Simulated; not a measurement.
# Mg4F8Cl, r2SCAN: a self-consistent calculation at fixed positions

Program: an electronic-structure code (development build), plane waves with its own PAW datasets. The cell is a crystal's, with a point defect. It was generated, and needn't be a real material.

## Input

Lengths are in Å, energies in eV and positions fractional. Keys for the starting density, mixing and convergence are left out.

```yaml
crystal:
  lattice:
    - [4.958779, 0.059795, -0.067853]
    - [0.015019, 4.906226, 3.238664]
    - [-0.104571, -4.895838, 3.222921]
  atoms:
    - { symbol: Mg, position: [0.007773, 0.968295, 0.967538] }
    - { symbol: Mg, position: [0.995643, 0.502492, 0.495424] }
    - { symbol: Mg, position: [0.475485, 0.507903, 0.991666] }
    - { symbol: Mg, position: [0.508932, 0.996399, 0.502583] }
    - { symbol: F, position: [0.324874, 0.629188, 0.351703] }
    - { symbol: F, position: [0.32817, 0.198206, 0.887557] }
    - { symbol: F, position: [0.200789, 0.126312, 0.360726] }
    - { symbol: F, position: [0.172921, 0.660639, 0.85576] }
    - { symbol: F, position: [0.726886, 0.852863, 0.165028] }
    - { symbol: F, position: [0.700488, 0.357557, 0.652396] }
    - { symbol: F, position: [0.741333, 0.327619, 0.112156] }
    - { symbol: F, position: [0.769692, 0.830967, 0.640644] }
    - { symbol: Cl, position: [0.480084, 0.024346, 0.066301] }
kpoints:
  mp_grid: { grid: [4, 4, 4], shift: [0.5, 0.5, 0.0] }
magnetization:
  spin_polarized: false
scf:
  occupations: { method: methfessel_paxton, width: 0.1973 }
  lower_state_search: "off"
hamiltonian:
  pseudopotentials: { kind: paw }
  xc: r2scan
basis:
  ecutwfc: 500
```

## Result

- Free energy: -15278.5158 eV per cell, -1175.2704 eV per atom (its zero depends on the PAW datasets)
- Energy extrapolated to zero smearing: -15278.5042 eV per cell
- Valence electrons: 103
- k-points at the start of the run: 32
- Spin: not polarised

Electrons near each atom are the smooth valence density's integral over a sphere (radii in Å: Mg 1.40, F 0.96, Cl 1.28). The spheres may overlap, only waves up to 11 Å⁻¹ are summed, and the values aren't ionic charges.

| Atom | Electrons |
|---|---|
| Mg 1 | 9.44 |
| Mg 2 | 8.98 |
| Mg 3 | 9.72 |
| Mg 4 | 9.30 |
| F 5 | 6.75 |
| F 6 | 6.85 |
| F 7 | 6.78 |
| F 8 | 6.82 |
| F 9 | 6.83 |
| F 10 | 6.75 |
| F 11 | 6.78 |
| F 12 | 6.79 |
| Cl 13 | 6.84 |

Long-wave Fourier components of the smooth valence density, as its integral over the cell times exp(-iG·r), in electrons:

| h k l | d, Å | Re | Im |
|---|---|---|---|
| 0 1 0 | 5.403 | 4.01 | 1.01 |
| 0 0 1 | 5.384 | 6.29 | -0.58 |
| 1 0 0 | 4.956 | -8.82 | 0.42 |
| 0 1 -1 | 4.900 | 4.07 | 1.61 |
| 1 0 -1 | 3.715 | -2.55 | -6.42 |
| 1 -1 0 | 3.670 | -1.89 | -3.92 |
| 1 1 0 | 3.635 | -3.31 | 6.46 |
| 1 0 1 | 3.582 | -5.60 | 1.13 |
| 1 1 -1 | 3.528 | 30.6 | 5.04 |
| 1 -1 1 | 3.443 | 27.5 | -4.64 |
| 0 1 1 | 3.230 | 2.18 | -5.39 |
| 0 2 -1 | 2.920 | 1.36 | 6.48 |
| 0 1 -2 | 2.911 | 2.36 | -1.49 |
| 1 -1 -1 | 2.741 | 10.7 | -4.39 |

This state isn't known to be the ground state.
